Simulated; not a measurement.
# Li8Zn4Si4, r2SCAN: a self-consistent calculation at fixed positions

Program: an electronic-structure code (development build), plane waves with its own PAW datasets. The cell is a crystal's, with a point defect. It was generated, and needn't be a real material.

## Input

Lengths are in Å, energies in eV and positions fractional. Keys for the starting density, mixing and convergence are left out.

```yaml
crystal:
  lattice:
    - [4.338012, -0.016734, 0.070574]
    - [-2.183498, 3.737085, -0.094446]
    - [0.273321, -0.26456, 16.882799]
  atoms:
    - { symbol: Li, position: [0.299241, 0.644577, 0.047638] }
    - { symbol: Li, position: [0.643744, 0.268235, 0.964161] }
    - { symbol: Zn, position: [0.899081, 0.020601, 0.390092] }
    - { symbol: Zn, position: [0.989158, 0.855777, 0.620908] }
    - { symbol: Si, position: [0.39589, 0.669822, 0.54843] }
    - { symbol: Li, position: [0.696425, 0.388785, 0.456073] }
    - { symbol: Zn, position: [0.993573, 0.934814, 0.12439] }
    - { symbol: Zn, position: [0.925796, 0.913471, 0.871499] }
    - { symbol: Si, position: [0.266183, 0.65696, 0.866758] }
    - { symbol: Li, position: [0.64273, 0.338283, 0.10618] }
    - { symbol: Li, position: [0.345775, 0.618684, 0.719331] }
    - { symbol: Li, position: [0.608415, 0.321206, 0.288102] }
    - { symbol: Li, position: [0.34951, 0.584795, 0.205621] }
    - { symbol: Li, position: [0.66122, 0.280058, 0.812879] }
    - { symbol: Si, position: [0.28693, 0.58851, 0.366122] }
    - { symbol: Si, position: [0.617484, 0.333466, 0.636951] }
kpoints:
  mp_grid: { grid: [5, 5, 1], shift: [0.0, 0.0, 0.0] }
magnetization:
  spin_polarized: false
scf:
  occupations: { method: fermi_dirac }
  lower_state_search: "off"
hamiltonian:
  pseudopotentials: { kind: paw }
  xc: r2scan
basis:
  ecutwfc: 500
```

## Result

- Free energy: -17497.5248 eV per cell, -1093.5953 eV per atom (its zero depends on the PAW datasets)
- Energy extrapolated to zero smearing: -17497.4453 eV per cell
- Valence electrons: 88
- k-points at the start of the run: 13
- Spin: not polarised

Electrons near each atom are the smooth valence density's integral over a sphere (radii in Å: Li 1.40, Zn 1.40, Si 1.40). The spheres may overlap, only waves up to 11 Å⁻¹ are summed, and the values aren't ionic charges.

| Atom | Electrons |
|---|---|
| Li 1 | 2.69 |
| Li 2 | 2.61 |
| Zn 3 | 11.42 |
| Zn 4 | 11.66 |
| Si 5 | 3.06 |
| Li 6 | 2.77 |
| Zn 7 | 11.17 |
| Zn 8 | 11.39 |
| Si 9 | 3.39 |
| Li 10 | 2.96 |
| Li 11 | 2.77 |
| Li 12 | 2.61 |
| Li 13 | 2.66 |
| Li 14 | 2.88 |
| Si 15 | 3.37 |
| Si 16 | 3.52 |

Long-wave Fourier components of the smooth valence density, as the integral over the cell of the density times exp(-iG·r), in electrons:

| h k l | d, Å | Re | Im |
|---|---|---|---|
| 0 0 1 | 16.870 | -1.46 | 1.97 |
| 0 0 2 | 8.435 | 2.33 | 0.41 |
| 0 0 3 | 5.623 | -3.19 | -2.17 |
| 0 0 4 | 4.218 | -39.3 | -0.54 |
| 1 -1 0 | 3.760 | 22.5 | -4.71 |
| 1 0 0 | 3.737 | 22.6 | 10.2 |
| 0 1 0 | 3.727 | 18.6 | 12.4 |
| 1 -1 1 | 3.704 | 6.73 | -4.23 |
| 0 1 -1 | 3.664 | 8.30 | 1.30 |
| 1 0 1 | 3.658 | -0.19 | -0.78 |
| 1 0 -1 | 3.639 | -0.36 | -3.40 |
| 1 -1 -1 | 3.636 | -6.49 | -1.84 |
| 0 1 1 | 3.616 | -6.08 | 0.18 |
| 1 -1 2 | 3.491 | -14.6 | -2.09 |

This state isn't known to be the ground state.
